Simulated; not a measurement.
# NiGe5TiBi2Cd2, a composed functional: a self-consistent calculation at fixed positions

Program: an electronic-structure code (development build), plane waves with its own PAW datasets. The cell is a stack of two films. It was generated, and needn't be a real material.

## Input

Lengths are in Å, energies in eV and positions fractional. Keys for the starting density, mixing and convergence are left out.

```yaml
crystal:
  lattice:
    - [4.000826, 0.006548, 0.000162]
    - [-1.994742, 3.453164, 0.005856]
    - [0.000678, 0.028745, 16.868984]
  atoms:
    - { symbol: Ni, position: [0.439999, 0.708216, 0.146388] }
    - { symbol: Ge, position: [0.809794, 0.395422, 0.094274] }
    - { symbol: Ti, position: [0.18658, 0.053234, 0.044411] }
    - { symbol: Bi, position: [0.148062, 0.308813, 0.550188] }
    - { symbol: Bi, position: [0.894967, 0.69485, 0.922332] }
    - { symbol: Cd, position: [0.850356, 0.659238, 0.365876] }
    - { symbol: Cd, position: [0.525147, 0.005739, 0.7218] }
    - { symbol: Ge, position: [0.174436, 0.3329, 0.257337] }
    - { symbol: Ge, position: [0.879772, 0.688407, 0.642429] }
    - { symbol: Ge, position: [0.555978, 0.000855, 0.450827] }
    - { symbol: Ge, position: [0.171964, 0.341795, 0.826935] }
kpoints:
  mp_grid: { grid: [5, 5, 1], shift: [0.0, 0.0, 0.0] }
magnetization:
  spin_polarized: false
scf:
  occupations: { method: gaussian, width: 0.1791 }
  lower_state_search: "off"
hamiltonian:
  pseudopotentials: { kind: paw }
  xc: { exchange: r2scan, correlation: pbe }
basis:
  ecutwfc: 500
```

## Result

- Free energy: -71209.6839 eV per cell, -6473.6076 eV per atom (its zero depends on the PAW datasets)
- Energy extrapolated to zero smearing: -71209.6276 eV per cell
- Valence electrons: 170
- k-points at the start of the run: 13
- Spin: not polarised

Electrons near each atom are the smooth valence density's integral over a sphere (radii in Å: Ni 1.38, Ge 1.40, Ti 1.40, Bi 1.40, Cd 1.40). The spheres may overlap, only waves up to 11 Å⁻¹ are summed, and the values aren't ionic charges.

| Atom | Electrons |
|---|---|
| Ni 1 | 17.71 |
| Ge 2 | 13.43 |
| Ti 3 | 11.14 |
| Bi 4 | 12.95 |
| Bi 5 | 13.08 |
| Cd 6 | 18.77 |
| Cd 7 | 18.84 |
| Ge 8 | 12.64 |
| Ge 9 | 13.05 |
| Ge 10 | 12.93 |
| Ge 11 | 12.83 |

Long-wave Fourier components of the smooth valence density, as its integral over the cell times exp(-iG·r), in electrons:

| h k l | d, Å | Re | Im |
|---|---|---|---|
| 0 0 1 | 16.869 | 0.00 | -4.04 |
| 0 0 2 | 8.434 | -4.17 | -12.5 |
| 0 0 3 | 5.623 | -0.46 | -22.9 |
| 0 0 4 | 4.217 | -21.2 | 1.25 |
| 1 0 0 | 3.468 | 7.70 | 1.72 |
| 1 -1 0 | 3.458 | -2.27 | 1.74 |
| 0 1 0 | 3.456 | -8.42 | 8.89 |
| 1 0 1 | 3.398 | 2.38 | -9.88 |
| 1 0 -1 | 3.395 | 2.87 | -11.1 |
| 1 -1 -1 | 3.389 | -3.11 | 4.82 |
| 0 1 1 | 3.388 | -2.30 | 15.6 |
| 1 -1 1 | 3.386 | 8.47 | -6.74 |
| 0 1 -1 | 3.384 | -14.9 | -18.6 |
| 0 0 5 | 3.374 | -14.9 | 2.97 |

This state isn't known to be the ground state.
